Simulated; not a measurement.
# BaAg2Sb2, r2SCAN: a self-consistent calculation at fixed positions

Program: an electronic-structure code (development build), plane waves with its own PAW datasets. The cell is a known structure type with other elements put in, at an estimated volume. It was generated, and needn't be a real material.

## Input

Lengths are in Å, energies in eV and positions fractional. Keys for the starting density, mixing and convergence are left out.

```yaml
crystal:
  lattice:
    - [0.0, 4.827898, 0.0]
    - [4.827898, 0.0, 0.0]
    - [2.413949, 2.413949, -5.696116]
  atoms:
    - { symbol: Ba, position: [0.0, 0.0, 0.0] }
    - { symbol: Ag, position: [0.75, 0.25, 0.5] }
    - { symbol: Ag, position: [0.25, 0.75, 0.5] }
    - { symbol: Sb, position: [0.376, 0.376, 0.248] }
    - { symbol: Sb, position: [0.624, 0.624, 0.752] }
kpoints:
  mp_grid: { grid: [4, 4, 3], shift: [0.5, 0.5, 0.0] }
magnetization:
  spin_polarized: false
scf:
  occupations: { method: cold, width: 0.1442 }
  lower_state_search: "off"
hamiltonian:
  pseudopotentials: { kind: paw }
  xc: r2scan
basis:
  ecutwfc: 500
```

## Result

- Free energy: -34173.3590 eV per cell, -6834.6718 eV per atom (its zero depends on the PAW datasets)
- Energy extrapolated to zero smearing: -34173.3586 eV per cell
- Valence electrons: 78
- k-points at the start of the run: 16
- Spin: not polarised

Electrons near each atom are the smooth valence density's integral over a sphere (radii in Å: Ba 1.40, Ag 1.40, Sb 1.40). The spheres may overlap, only waves up to 11 Å⁻¹ are summed, and the values aren't ionic charges.

| Atom | Electrons |
|---|---|
| Ba 1 | 7.35 |
| Ag 2 | 18.11 |
| Ag 3 | 18.11 |
| Sb 4 | 13.22 |
| Sb 5 | 13.22 |

Long-wave Fourier components of the smooth valence density, as its integral over the cell times exp(-iG·r), in electrons:

| h k l | d, Å | Re | Im |
|---|---|---|---|
| 0 0 1 | 5.696 | -26.2 | 0.00 |
| 0 1 0 | 4.445 | -10.6 | 0.00 |
| 0 1 1 | 4.445 | -10.6 | 0.00 |
| 1 0 0 | 4.445 | -10.6 | 0.00 |
| 1 0 1 | 4.445 | -10.6 | 0.00 |
| 1 1 1 | 3.414 | -3.81 | 0.00 |
| 1 -1 0 | 3.414 | -3.81 | 0.00 |
| 0 1 2 | 2.985 | 15.7 | 0.00 |
| 0 1 -1 | 2.985 | 15.7 | 0.00 |
| 1 0 2 | 2.985 | 15.7 | 0.00 |
| 1 0 -1 | 2.985 | 15.7 | 0.00 |
| 1 1 0 | 2.928 | 28.3 | 0.00 |
| 1 1 2 | 2.928 | 28.3 | 0.00 |
| 1 -1 1 | 2.928 | 28.3 | 0.00 |

This state isn't known to be the ground state.
